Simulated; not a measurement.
# Ba2O5NaOs, a composed functional: a self-consistent calculation at fixed positions

Program: an electronic-structure code (development build), plane waves with its own PAW datasets. The cell is a crystal's, with a point defect. It was generated, and needn't be a real material.

## Input

Lengths are in Å, energies in eV and positions fractional. Keys for the starting density, mixing and convergence are left out.

```yaml
crystal:
  lattice:
    - [-0.25557, 4.013394, 4.111318]
    - [4.250882, -0.209674, 4.065422]
    - [4.205808, 3.922425, -0.1646]
  atoms:
    - { symbol: Ba, position: [0.265517, 0.268603, 0.21743] }
    - { symbol: Ba, position: [0.716847, 0.784609, 0.752611] }
    - { symbol: O, position: [0.760894, 0.238899, 0.247887] }
    - { symbol: O, position: [0.267199, 0.756002, 0.770798] }
    - { symbol: O, position: [0.769828, 0.189744, 0.793198] }
    - { symbol: O, position: [0.205523, 0.221552, 0.772281] }
    - { symbol: O, position: [0.728348, 0.767812, 0.264063] }
    - { symbol: Na, position: [0.506947, 0.524625, 0.476094] }
    - { symbol: Os, position: [0.008012, 0.989854, 0.01179] }
kpoints:
  mp_grid: { grid: [2, 2, 2], shift: [0, 0, 0] }
magnetization:
  spin_polarized: false
scf:
  occupations: { method: methfessel_paxton, width: 0.0128 }
hamiltonian:
  pseudopotentials: { kind: paw }
  xc: { exchange: pbesol, correlation: pbesol, exx: { coeff: 0.198 } }
basis:
  ecutwfc: 420
```

## Result

The hybrid ran on the mesh above. Its free energy and density were then corrected to a 4×4×4 mesh, by adding the change that a PBEsol run showed between the two meshes.

- Free energy: -27340.3065 eV per cell, -3037.8118 eV per atom (its zero depends on the PAW datasets)
- Valence electrons: 75
- k-points at the start of the run: 8
- Spin: not polarised

Electrons near each atom are the smooth valence density's integral over a sphere (radii in Å: Ba 1.40, O 0.95, Na 1.40, Os 1.40). The spheres may overlap, only waves up to 11 Å⁻¹ are summed, and the values aren't ionic charges.

| Atom | Electrons |
|---|---|
| Ba 1 | 7.34 |
| Ba 2 | 7.37 |
| O 3 | 5.59 |
| O 4 | 5.61 |
| O 5 | 5.68 |
| O 6 | 5.71 |
| O 7 | 5.61 |
| Na 8 | 8.76 |
| Os 9 | 15.33 |

Long-wave Fourier components of the smooth valence density, as its integral over the cell times exp(-iG·r), in electrons:

| h k l | d, Å | Re | Im |
|---|---|---|---|
| 1 0 0 | 4.983 | 3.96 | 5.53 |
| 0 1 0 | 4.925 | 9.55 | -3.15 |
| 0 0 1 | 4.850 | 8.55 | 3.24 |
| 1 1 1 | 4.603 | 7.92 | 5.30 |
| 0 1 1 | 4.343 | 13.0 | 0.82 |
| 1 1 0 | 4.165 | 13.6 | -1.99 |
| 1 0 1 | 4.064 | 24.0 | -0.85 |
| 1 0 -1 | 3.086 | 9.29 | -3.27 |
| 1 -1 0 | 3.081 | 18.5 | 5.99 |
| 0 1 -1 | 2.955 | 18.1 | -5.84 |
| 1 2 1 | 2.933 | 8.56 | -1.27 |
| 1 1 2 | 2.866 | 17.1 | 2.93 |
| 2 1 1 | 2.864 | 17.3 | -5.43 |
| 1 -1 -1 | 2.679 | 2.89 | 4.12 |

This state isn't known to be the ground state.
